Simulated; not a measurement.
# Ag2Se6Rb2, r2SCAN: a self-consistent calculation at fixed positions

Program: an electronic-structure code (development build), plane waves with its own PAW datasets. The cell is a known structure type with other elements put in, at an estimated volume. It was generated, and needn't be a real material.

## Input

Lengths are in Å, energies in eV and positions fractional. Keys for the starting density, mixing and convergence are left out.

```yaml
crystal:
  lattice:
    - [-3.614944, 3.614944, 4.816122]
    - [3.614944, -3.614944, 4.816122]
    - [3.614944, 3.614944, -4.816122]
  atoms:
    - { symbol: Ag, position: [0.5, 0.0, 0.5] }
    - { symbol: Ag, position: [0.0, 0.5, 0.5] }
    - { symbol: Se, position: [0.75, 0.25, 0.5] }
    - { symbol: Se, position: [0.25, 0.75, 0.5] }
    - { symbol: Rb, position: [0.25, 0.25, 0.0] }
    - { symbol: Rb, position: [0.75, 0.75, 0.0] }
    - { symbol: Se, position: [0.73, 0.23, 0.96] }
    - { symbol: Se, position: [0.23, 0.27, 0.5] }
    - { symbol: Se, position: [0.27, 0.77, 0.04] }
    - { symbol: Se, position: [0.77, 0.73, 0.5] }
kpoints:
  mp_grid: { grid: [3, 3, 4], shift: [0.5, 0.5, 0.0] }
magnetization:
  spin_polarized: false
scf:
  occupations: { method: fermi_dirac }
  lower_state_search: "off"
hamiltonian:
  pseudopotentials: { kind: paw }
  xc: r2scan
basis:
  ecutwfc: 500
```

## Result

- Free energy: -54632.7070 eV per cell, -5463.2707 eV per atom (its zero depends on the PAW datasets)
- Energy extrapolated to zero smearing: -54632.5582 eV per cell
- Valence electrons: 152
- k-points at the start of the run: 14
- Spin: not polarised

Electrons near each atom are the smooth valence density's integral over a sphere (radii in Å: Ag 1.40, Se 1.40, Rb 1.40). The spheres may overlap, only waves up to 11 Å⁻¹ are summed, and the values aren't ionic charges.

| Atom | Electrons |
|---|---|
| Ag 1 | 18.46 |
| Ag 2 | 18.46 |
| Se 3 | 14.99 |
| Se 4 | 14.99 |
| Rb 5 | 7.48 |
| Rb 6 | 7.48 |
| Se 7 | 14.97 |
| Se 8 | 14.96 |
| Se 9 | 14.97 |
| Se 10 | 14.96 |

Long-wave Fourier components of the smooth valence density, as its integral over the cell times exp(-iG·r), in electrons:

| h k l | d, Å | Re | Im |
|---|---|---|---|
| 0 0 1 | 5.112 | -47.5 | 0.00 |
| 1 -1 0 | 5.112 | -47.5 | 0.00 |
| 1 1 -1 | 4.816 | 46.1 | 0.00 |
| 1 -1 1 | 3.615 | 15.6 | 0.00 |
| 1 -1 -1 | 3.615 | 15.6 | 0.00 |
| 0 2 -1 | 3.506 | -14.4 | 0.00 |
| 1 1 0 | 3.506 | -14.4 | 0.00 |
| 1 1 -2 | 3.506 | -14.4 | 0.00 |
| 2 0 -1 | 3.506 | -14.4 | 0.00 |
| 0 1 1 | 3.065 | 10.9 | 0.00 |
| 0 1 -2 | 3.065 | -10.9 | 0.00 |
| 1 0 1 | 3.065 | -10.9 | 0.00 |
| 1 0 -2 | 3.065 | 10.9 | 0.00 |
| 1 -2 0 | 3.065 | -10.9 | 0.00 |

This state isn't known to be the ground state.
